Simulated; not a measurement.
# SmNi2Mn2, a composed functional: a self-consistent calculation at fixed positions

Program: an electronic-structure code (development build), plane waves with its own PAW datasets. The cell is a known structure type with other elements put in, at an estimated volume. It was generated, and needn't be a real material.

## Input

Lengths are in Å, energies in eV and positions fractional. Keys for the starting density, mixing and convergence are left out.

```yaml
crystal:
  lattice:
    - [0.0, 3.94612949, 0.0]
    - [3.94612949, 0.0, 0.0]
    - [1.97306425, 1.97306425, -4.53387021]
  atoms:
    - { symbol: Sm, position: [0.0, 0.0, 0.0] }
    - { symbol: Ni, position: [0.75, 0.25, 0.5] }
    - { symbol: Ni, position: [0.25, 0.75, 0.5] }
    - { symbol: Mn, position: [0.375, 0.375, 0.25] }
    - { symbol: Mn, position: [0.625, 0.625, 0.75] }
kpoints:
  mp_grid: { grid: [5, 5, 4], shift: [0.5, 0.5, 0.5] }
magnetization:
  spin_polarized: false
scf:
  occupations: { method: fermi_dirac }
  lower_state_search: "off"
hamiltonian:
  pseudopotentials: { kind: paw }
  xc: { exchange: rpbe, correlation: pbe }
basis:
  ecutwfc: 420
```

## Result

- Free energy: -27745.8825 eV per cell, -5549.1765 eV per atom (its zero depends on the PAW datasets)
- Energy extrapolated to zero smearing: -27745.4594 eV per cell
- Valence electrons: 82
- k-points at the start of the run: 30
- Spin: not polarised

Electrons near each atom are the smooth valence density's integral over a sphere (radii in Å: Sm 1.40, Ni 1.38, Mn 1.40). The spheres may overlap, only waves up to 11 Å⁻¹ are summed, and the values aren't ionic charges.

| Atom | Electrons |
|---|---|
| Sm 1 | 13.82 |
| Ni 2 | 18.11 |
| Ni 3 | 18.11 |
| Mn 4 | 15.02 |
| Mn 5 | 15.02 |

Long-wave Fourier components of the smooth valence density, as its integral over the cell times exp(-iG·r), in electrons:

| h k l | d, Å | Re | Im |
|---|---|---|---|
| 0 0 1 | 4.534 | -19.6 | 0.00 |
| 0 1 0 | 3.618 | -6.13 | 0.00 |
| 1 0 0 | 3.618 | -6.13 | 0.00 |
| 0 1 1 | 3.618 | -6.13 | 0.00 |
| 1 0 1 | 3.618 | -6.13 | 0.00 |
| 1 1 1 | 2.790 | 1.64 | 0.00 |
| 1 -1 0 | 2.790 | 1.64 | 0.00 |
| 0 1 -1 | 2.400 | 19.1 | 0.00 |
| 1 0 -1 | 2.400 | 19.1 | 0.00 |
| 0 1 2 | 2.400 | 19.1 | 0.00 |
| 1 0 2 | 2.400 | 19.1 | 0.00 |
| 1 1 0 | 2.376 | 30.4 | 0.00 |
| 1 1 2 | 2.376 | 30.4 | 0.00 |
| 1 -1 1 | 2.376 | 30.4 | 0.00 |

This state isn't known to be the ground state.
